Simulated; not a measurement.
# LaIr2Si2, PBE: a self-consistent calculation at fixed positions

Program: an electronic-structure code (development build), plane waves with its own PAW datasets. The cell is a known structure type with other elements put in, at an estimated volume. It was generated, and needn't be a real material.

## Input

Lengths are in Å, energies in eV and positions fractional. Keys for the starting density, mixing and convergence are left out.

```yaml
crystal:
  lattice:
    - [0.0, 4.246302, 0.0]
    - [4.246302, 0.0, 0.0]
    - [2.123151, 2.123151, -4.975343]
  atoms:
    - { symbol: La, position: [0.0, 0.0, 0.0] }
    - { symbol: Ir, position: [0.75, 0.25, 0.5] }
    - { symbol: Ir, position: [0.25, 0.75, 0.5] }
    - { symbol: Si, position: [0.375, 0.375, 0.25] }
    - { symbol: Si, position: [0.625, 0.625, 0.75] }
kpoints:
  mp_grid: { grid: [5, 5, 4], shift: [0.5, 0.5, 0.0] }
magnetization:
  spin_polarized: false
scf:
  occupations: { method: fermi_dirac, width: 0.0254 }
  lower_state_search: "off"
hamiltonian:
  pseudopotentials: { kind: paw }
  xc: pbe
basis:
  ecutwfc: 420
```

## Result

- Free energy: -31397.3725 eV per cell, -6279.4745 eV per atom (its zero depends on the PAW datasets)
- Energy extrapolated to zero smearing: -31397.3687 eV per cell
- Valence electrons: 53
- k-points at the start of the run: 33
- Spin: not polarised

Electrons near each atom are the smooth valence density's integral over a sphere (radii in Å: La 1.40, Ir 1.40, Si 1.40). The spheres may overlap, only waves up to 11 Å⁻¹ are summed, and the values aren't ionic charges.

| Atom | Electrons |
|---|---|
| La 1 | 8.26 |
| Ir 2 | 16.11 |
| Ir 3 | 16.11 |
| Si 4 | 3.82 |
| Si 5 | 3.82 |

Long-wave Fourier components of the smooth valence density, as its integral over the cell times exp(-iG·r), in electrons:

| h k l | d, Å | Re | Im |
|---|---|---|---|
| 0 0 1 | 4.975 | -20.3 | 0.00 |
| 0 1 0 | 3.906 | 3.16 | 0.00 |
| 0 1 1 | 3.906 | 3.16 | 0.00 |
| 1 0 0 | 3.906 | 3.16 | 0.00 |
| 1 0 1 | 3.906 | 3.16 | 0.00 |
| 1 1 1 | 3.003 | -13.9 | 0.00 |
| 1 -1 0 | 3.003 | -13.9 | 0.00 |
| 0 1 2 | 2.614 | 3.97 | 0.00 |
| 0 1 -1 | 2.614 | 3.97 | 0.00 |
| 1 0 2 | 2.614 | 3.97 | 0.00 |
| 1 0 -1 | 2.614 | 3.97 | 0.00 |
| 1 1 0 | 2.571 | 19.6 | 0.00 |
| 1 1 2 | 2.571 | 19.6 | 0.00 |
| 1 -1 1 | 2.571 | 19.6 | 0.00 |

This state isn't known to be the ground state.
